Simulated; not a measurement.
# TlS2Cr, r2SCAN +U: a self-consistent calculation at fixed positions

Program: an electronic-structure code (development build), plane waves with its own PAW datasets. The cell is strained, with displaced atoms. It was generated, and needn't be a real material.

## Input

Lengths are in Å, energies in eV and positions fractional. Keys for the starting density, mixing and convergence are left out.

```yaml
crystal:
  lattice:
    - [3.610248, 0.031818, 0.028817]
    - [-1.777569, 3.046673, -0.003038]
    - [-1.736426, 1.032064, 7.401792]
  atoms:
    - { symbol: Tl, position: [0.180913, 0.825664, 0.506278] }
    - { symbol: S, position: [0.385714, 0.604081, 0.173019] }
    - { symbol: Cr, position: [0.029794, 0.973888, 0.008398] }
    - { symbol: S, position: [0.600328, 0.385751, 0.83004] }
kpoints:
  mp_grid: { grid: [6, 6, 3], shift: [0.0, 0.0, 0.5] }
magnetization:
  spin_polarized: true
scf:
  occupations: { method: fermi_dirac }
hamiltonian:
  pseudopotentials: { kind: paw }
  xc: r2scan
  hubbard:
    projectors: all-electron-ortho-atomic
    sites: [{ species: Cr, l: d, u_eff: 6.13 }]
basis:
  ecutwfc: 500
```

## Result

- Free energy: -16652.8419 eV per cell, -4163.2105 eV per atom (its zero depends on the PAW datasets)
- Energy extrapolated to zero smearing: -16652.8369 eV per cell
- Valence electrons: 39
- k-points at the start of the run: 56
- Spin: collinear
- Total spin moment of the cell: about 3.0 μB

Electrons near each atom are the smooth valence density's integral over a sphere (radii in Å: Tl 1.40, S 1.32, Cr 1.40). The spheres may overlap, only waves up to 11 Å⁻¹ are summed, and the values aren't ionic charges. The spin moments are the program's own, from other spheres that don't overlap.

| Atom | Electrons | Spin moment, μB |
|---|---|---|
| Tl 1 | 11.18 | -0.02 |
| S 2 | 5.48 | -0.23 |
| Cr 3 | 13.36 | 3.13 |
| S 4 | 5.43 | -0.24 |

Eigenvalues of the Hubbard occupation matrices (spin up; spin down):

- Cr 3 3d: 0.57 0.58 0.99 0.99 0.99; 0.04 0.04 0.04 0.18 0.18

Long-wave Fourier components of the smooth valence density, as the integral over the cell of the density times exp(-iG·r), in electrons:

| h k l | d, Å | Re | Im |
|---|---|---|---|
| 0 0 1 | 7.412 | 6.45 | -0.27 |
| 0 0 2 | 3.706 | 14.7 | -1.67 |
| 1 0 0 | 3.111 | 7.96 | -8.52 |
| 1 -1 -1 | 3.052 | 8.91 | 2.88 |
| 0 1 0 | 3.031 | 8.25 | 7.65 |
| 1 0 -1 | 3.003 | 7.06 | 4.99 |
| 1 -1 0 | 2.981 | 5.61 | -8.62 |
| 0 1 1 | 2.958 | 6.84 | -4.91 |
| 1 0 1 | 2.751 | 1.96 | 3.56 |
| 1 -1 -2 | 2.687 | 1.04 | -7.39 |
| 0 1 -1 | 2.674 | 1.94 | -3.82 |
| 1 -1 1 | 2.547 | 14.9 | 1.11 |
| 1 0 -2 | 2.541 | 14.6 | -5.44 |
| 0 1 2 | 2.530 | 14.7 | 5.36 |

This state isn't known to be the ground state.
